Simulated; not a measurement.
# CdBiPd4, a composed functional: a self-consistent calculation at fixed positions

Program: an electronic-structure code (development build), plane waves with its own PAW datasets. The cell is a crystal's, with a point defect. It was generated, and needn't be a real material.

## Input

Lengths are in Å, energies in eV and positions fractional. Keys for the starting density, mixing and convergence are left out.

```yaml
crystal:
  lattice:
    - [0.005781, 3.726065, 3.72381]
    - [3.671774, 0.024615, 3.704976]
    - [3.671049, 3.706505, 0.02534]
  atoms:
    - { symbol: Cd, position: [0.019492, 0.033534, 0.950135] }
    - { symbol: Bi, position: [0.240081, 0.250275, 0.265511] }
    - { symbol: Pd, position: [0.680836, 0.613712, 0.605998] }
    - { symbol: Pd, position: [0.107179, 0.594299, 0.669335] }
    - { symbol: Pd, position: [0.661569, 0.657524, 0.102202] }
    - { symbol: Pd, position: [0.617581, 0.112823, 0.583931] }
kpoints:
  mp_grid: { grid: [4, 4, 4], shift: [0.5, 0.5, 0.5] }
magnetization:
  spin_polarized: false
scf:
  occupations: { method: fermi_dirac }
  lower_state_search: "off"
hamiltonian:
  pseudopotentials: { kind: paw }
  xc: { exchange: { pbe: 0.47, b88: 0.53 }, correlation: lyp }
basis:
  ecutwfc: 420
```

## Result

- Free energy: -48580.5468 eV per cell, -8096.7578 eV per atom (its zero depends on the PAW datasets)
- Energy extrapolated to zero smearing: -48580.4824 eV per cell
- Valence electrons: 107
- k-points at the start of the run: 32
- Spin: not polarised

Electrons near each atom are the smooth valence density's integral over a sphere (radii in Å: Cd 1.40, Bi 1.40, Pd 1.40). The spheres may overlap, only waves up to 11 Å⁻¹ are summed, and the values aren't ionic charges.

| Atom | Electrons |
|---|---|
| Cd 1 | 18.85 |
| Bi 2 | 12.86 |
| Pd 3 | 17.68 |
| Pd 4 | 17.73 |
| Pd 5 | 17.64 |
| Pd 6 | 17.60 |

Long-wave Fourier components of the smooth valence density, as its integral over the cell times exp(-iG·r), in electrons:

| h k l | d, Å | Re | Im |
|---|---|---|---|
| 1 1 1 | 4.284 | -0.02 | -11.9 |
| 1 0 0 | 4.275 | 3.64 | 13.5 |
| 0 1 0 | 4.246 | -4.00 | 6.18 |
| 0 0 1 | 4.245 | -4.86 | 14.5 |
| 1 0 1 | 3.704 | 9.72 | 3.96 |
| 1 1 0 | 3.701 | -10.2 | -4.50 |
| 0 1 1 | 3.668 | 3.44 | 2.01 |
| 2 1 1 | 2.634 | 17.9 | 1.26 |
| 1 1 2 | 2.608 | 15.9 | 8.16 |
| 1 2 1 | 2.608 | 18.0 | -9.34 |
| 1 -1 0 | 2.605 | 17.8 | -1.86 |
| 1 0 -1 | 2.603 | 17.6 | -11.1 |
| 0 1 -1 | 2.603 | 16.7 | 4.13 |
| 2 1 2 | 2.240 | 13.3 | -25.6 |

This state isn't known to be the ground state.
